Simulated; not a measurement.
# B6N12Na2Sr8, r2SCAN: a self-consistent calculation at fixed positions

Program: an electronic-structure code (development build), plane waves with its own PAW datasets. The cell is a slab in vacuum. It was generated, and needn't be a real material.

## Input

Lengths are in Å, energies in eV and positions fractional. Keys for the starting density, mixing and convergence are left out.

```yaml
crystal:
  lattice:
    - [6.655926, 0.0, 0.0]
    - [2.22238, 6.24471, 0.0]
    - [0.0, 0.0, 26.14794503]
  atoms:
    - { symbol: B, position: [0.584809, 0.419068, 0.32508118] }
    - { symbol: B, position: [0.080888, 0.924488, 0.53399672] }
    - { symbol: B, position: [0.829009, 0.671116, 0.42922881] }
    - { symbol: B, position: [0.337776, 0.173175, 0.63723091] }
    - { symbol: B, position: [0.335509, 0.171199, 0.42898436] }
    - { symbol: B, position: [0.835573, 0.677005, 0.63785119] }
    - { symbol: "N", position: [0.753448, 0.243985, 0.32598157] }
    - { symbol: "N", position: [0.259203, 0.751905, 0.53342778] }
    - { symbol: "N", position: [0.917596, 0.759799, 0.39313117] }
    - { symbol: "N", position: [0.424398, 0.255393, 0.60132987] }
    - { symbol: "N", position: [0.402757, 0.596182, 0.32507335] }
    - { symbol: "N", position: [0.90525, 0.097917, 0.53418463] }
    - { symbol: "N", position: [0.745426, 0.585142, 0.46521772] }
    - { symbol: "N", position: [0.251407, 0.09218, 0.67463261] }
    - { symbol: "N", position: [0.241446, 0.083083, 0.39270402] }
    - { symbol: "N", position: [0.745688, 0.58829, 0.60311849] }
    - { symbol: "N", position: [0.421287, 0.259593, 0.46643477] }
    - { symbol: "N", position: [0.923355, 0.764555, 0.67492665] }
    - { symbol: Na, position: [0.084287, 0.918113, 0.32508901] }
    - { symbol: Na, position: [0.587044, 0.421943, 0.53338689] }
    - { symbol: Sr, position: [0.835597, 0.171582, 0.43023534] }
    - { symbol: Sr, position: [0.333224, 0.675494, 0.63736488] }
    - { symbol: Sr, position: [0.333949, 0.670621, 0.42994826] }
    - { symbol: Sr, position: [0.838939, 0.168162, 0.6377755] }
    - { symbol: Sr, position: [0.580215, 0.918787, 0.32609728] }
    - { symbol: Sr, position: [0.082903, 0.426191, 0.53397323] }
    - { symbol: Sr, position: [0.084032, 0.41882, 0.3254944] }
    - { symbol: Sr, position: [0.586141, 0.922833, 0.53360003] }
kpoints:
  mp_grid: { grid: [3, 3, 1], shift: [0.0, 0.5, 0.0] }
magnetization:
  spin_polarized: false
scf:
  occupations: { method: fermi_dirac }
  lower_state_search: "off"
hamiltonian:
  pseudopotentials: { kind: paw }
  xc: r2scan
efield:
  axis: 3
  dipole_correction: true
basis:
  ecutwfc: 500
```

## Result

- Free energy: -37002.1252 eV per cell, -1321.5045 eV per atom (its zero depends on the PAW datasets)
- Energy extrapolated to zero smearing: -37001.9927 eV per cell
- Valence electrons: 176
- k-points at the start of the run: 5
- Spin: not polarised

Electrons near each atom are the smooth valence density's integral over a sphere (radii in Å: B 1.15, N 1.02, Na 1.40, Sr 1.40). The spheres may overlap, only waves up to 11 Å⁻¹ are summed, and the values aren't ionic charges.

| Atom | Electrons |
|---|---|
| B 1 | 4.35 |
| B 2 | 4.42 |
| B 3 | 4.48 |
| B 4 | 4.53 |
| B 5 | 4.23 |
| B 6 | 4.38 |
| N 7 | 5.08 |
| N 8 | 5.08 |
| N 9 | 5.08 |
| N 10 | 5.12 |
| N 11 | 5.01 |
| N 12 | 5.10 |
| N 13 | 5.12 |
| N 14 | 4.94 |
| N 15 | 5.05 |
| N 16 | 5.09 |
| N 17 | 5.05 |
| N 18 | 4.92 |
| Na 19 | 8.36 |
| Na 20 | 8.43 |
| Sr 21 | 8.02 |
| Sr 22 | 7.97 |
| Sr 23 | 8.02 |
| Sr 24 | 7.98 |
| Sr 25 | 7.99 |
| Sr 26 | 8.01 |
| Sr 27 | 7.99 |
| Sr 28 | 8.02 |

Long-wave Fourier components of the smooth valence density, as its integral over the cell times exp(-iG·r), in electrons:

| h k l | d, Å | Re | Im |
|---|---|---|---|
| 0 0 1 | 26.148 | -129 | -13.1 |
| 0 0 2 | 13.074 | 33.3 | 7.16 |
| 0 0 3 | 8.716 | 30.5 | 11.2 |
| 0 0 4 | 6.537 | -25.1 | -19.3 |
| 1 0 0 | 6.271 | 0.06 | 0.07 |
| 0 1 0 | 6.245 | 0.71 | 0.36 |
| 1 0 1 | 6.098 | 1.77 | -3.47 |
| 1 0 -1 | 6.098 | 4.18 | -0.64 |
| 0 1 1 | 6.074 | 3.57 | 0.21 |
| 0 1 -1 | 6.074 | 1.57 | 2.57 |
| 1 0 2 | 5.654 | -5.85 | 9.89 |
| 1 0 -2 | 5.654 | -11.4 | 1.42 |
| 0 1 2 | 5.635 | -11.2 | -0.70 |
| 0 1 -2 | 5.635 | -6.23 | -8.63 |

This state isn't known to be the ground state.
